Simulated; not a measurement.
# SiLi8O6, a composed functional: a self-consistent calculation at fixed positions

Program: an electronic-structure code (development build), plane waves with its own PAW datasets. The cell is a known structure type with other elements put in, at an estimated volume. It was generated, and needn't be a real material.

## Input

Lengths are in Å, energies in eV and positions fractional. Keys for the starting density, mixing and convergence are left out.

```yaml
crystal:
  lattice:
    - [2.702787, 4.681362, 0.0]
    - [-2.702787, 4.681362, 0.0]
    - [0.0, -3.120908, 5.034584]
  atoms:
    - { symbol: Si, position: [0.0, 0.0, 0.0] }
    - { symbol: Li, position: [0.44, 0.11, 0.33] }
    - { symbol: Li, position: [0.78, 0.44, 0.33] }
    - { symbol: Li, position: [0.11, 0.78, 0.33] }
    - { symbol: Li, position: [0.56, 0.89, 0.67] }
    - { symbol: Li, position: [0.22, 0.56, 0.67] }
    - { symbol: Li, position: [0.89, 0.22, 0.67] }
    - { symbol: Li, position: [0.33, 0.33, 0.99] }
    - { symbol: Li, position: [0.67, 0.67, 0.01] }
    - { symbol: O, position: [0.393, 0.773, 0.249] }
    - { symbol: O, position: [0.083, 0.393, 0.249] }
    - { symbol: O, position: [0.773, 0.083, 0.249] }
    - { symbol: O, position: [0.607, 0.227, 0.751] }
    - { symbol: O, position: [0.917, 0.607, 0.751] }
    - { symbol: O, position: [0.227, 0.917, 0.751] }
kpoints:
  mp_grid: { grid: [4, 4, 4], shift: [0.0, 0.0, 0.5] }
magnetization:
  spin_polarized: false
scf:
  occupations: { method: fermi_dirac }
  lower_state_search: "off"
hamiltonian:
  pseudopotentials: { kind: paw }
  xc: { exchange: r2scan, correlation: pbesol }
basis:
  ecutwfc: 500
```

## Result

- Free energy: -5719.4272 eV per cell, -381.2951 eV per atom (its zero depends on the PAW datasets)
- Energy extrapolated to zero smearing: -5719.4272 eV per cell
- Valence electrons: 64
- k-points at the start of the run: 12
- Spin: not polarised

Electrons near each atom are the smooth valence density's integral over a sphere (radii in Å: Si 1.40, Li 1.40, O 0.95). The spheres may overlap, only waves up to 11 Å⁻¹ are summed, and the values aren't ionic charges.

| Atom | Electrons |
|---|---|
| Si 1 | 3.47 |
| Li 2 | 4.47 |
| Li 3 | 4.47 |
| Li 4 | 4.47 |
| Li 5 | 4.47 |
| Li 6 | 4.47 |
| Li 7 | 4.47 |
| Li 8 | 3.01 |
| Li 9 | 3.01 |
| O 10 | 5.74 |
| O 11 | 5.74 |
| O 12 | 5.74 |
| O 13 | 5.74 |
| O 14 | 5.74 |
| O 15 | 5.74 |

Long-wave Fourier components of the smooth valence density, as its integral over the cell times exp(-iG·r), in electrons:

| h k l | d, Å | Re | Im |
|---|---|---|---|
| 0 0 1 | 5.035 | 0.30 | 0.00 |
| 0 1 0 | 4.471 | 2.42 | 0.00 |
| 1 0 0 | 4.471 | 2.42 | 0.00 |
| 1 1 -1 | 4.471 | 2.42 | 0.00 |
| 0 1 -1 | 3.979 | 0.72 | 0.00 |
| 1 0 -1 | 3.979 | 0.72 | 0.00 |
| 1 1 0 | 3.979 | 0.72 | 0.00 |
| 0 1 1 | 2.939 | -2.21 | 0.00 |
| 1 0 1 | 2.939 | -2.21 | 0.00 |
| 1 1 -2 | 2.939 | -2.21 | 0.00 |
| 1 -1 0 | 2.703 | -13.8 | 0.00 |
| 1 2 -1 | 2.703 | -13.8 | 0.00 |
| 2 1 -1 | 2.703 | -13.8 | 0.00 |
| 0 1 -2 | 2.538 | -3.59 | 0.00 |

This state isn't known to be the ground state.
